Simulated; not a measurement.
# F3Ba4, PBE: a self-consistent calculation at fixed positions

Program: an electronic-structure code (development build), plane waves with its own PAW datasets. The system is an isolated atom, molecule or cluster in a periodic box.

## Input

Lengths are in Å, energies in eV and positions fractional. Keys for the starting density, mixing and convergence are left out.

```yaml
crystal:
  lattice:
    - [13.765527, 0.0, 0.0]
    - [0.0, 13.02555, 0.0]
    - [0.0, 0.0, 13.156829]
  atoms:
    - { symbol: F, position: [0.495632758, 0.515391962, 0.464451793] }
    - { symbol: Ba, position: [0.502815688, 0.530251831, 0.661794989] }
    - { symbol: Ba, position: [0.607692612, 0.658386355, 0.393167841] }
    - { symbol: Ba, position: [0.323249919, 0.529282439, 0.398804831] }
    - { symbol: F, position: [0.676750081, 0.487378875, 0.338205011] }
    - { symbol: Ba, position: [0.57381356, 0.341613645, 0.40358862] }
    - { symbol: F, position: [0.58248833, 0.353372262, 0.603831751] }
kpoints:
  mp_grid: { grid: [1, 1, 1], shift: [0.0, 0.0, 0.0] }
magnetization:
  spin_polarized: false
scf:
  occupations: { method: fermi_dirac, width: 0.0579 }
  lower_state_search: "off"
hamiltonian:
  pseudopotentials: { kind: paw }
  xc: pbe
basis:
  ecutwfc: 420
```

## Result

- Free energy: -26226.6504 eV per cell, -3746.6643 eV per atom (its zero depends on the PAW datasets)
- Energy extrapolated to zero smearing: -26226.5805 eV per cell
- Valence electrons: 61
- k-points at the start of the run: 1
- Spin: not polarised

Electrons near each atom are the smooth valence density's integral over a sphere (radii in Å: F 0.96, Ba 1.40). The spheres may overlap, only waves up to 11 Å⁻¹ are summed, and the values aren't ionic charges.

| Atom | Electrons |
|---|---|
| F 1 | 6.71 |
| Ba 2 | 7.30 |
| Ba 3 | 7.31 |
| Ba 4 | 7.30 |
| F 5 | 6.67 |
| Ba 6 | 7.32 |
| F 7 | 6.64 |

Long-wave Fourier components of the smooth valence density, as its integral over the cell times exp(-iG·r), in electrons:

| h k l | d, Å | Re | Im |
|---|---|---|---|
| 1 0 0 | 13.765 | -45.2 | 11.2 |
| 0 0 1 | 13.157 | -43.2 | -11.7 |
| 0 1 0 | 13.026 | -46.4 | -1.94 |
| 1 0 1 | 9.511 | 36.3 | -2.96 |
| 1 0 -1 | 9.511 | 28.7 | -11.1 |
| 1 1 0 | 9.461 | 37.0 | -3.03 |
| 1 -1 0 | 9.461 | 30.6 | -8.55 |
| 0 1 1 | 9.257 | 35.5 | 10.5 |
| 0 1 -1 | 9.257 | 29.5 | -6.27 |
| 1 1 1 | 7.681 | -31.1 | -0.21 |
| 1 1 -1 | 7.681 | -22.3 | 0.62 |
| 1 -1 1 | 7.681 | -22.3 | 2.31 |
| 1 -1 -1 | 7.681 | -20.9 | 8.82 |
| 2 0 0 | 6.883 | 15.3 | -18.4 |

This state isn't known to be the ground state.
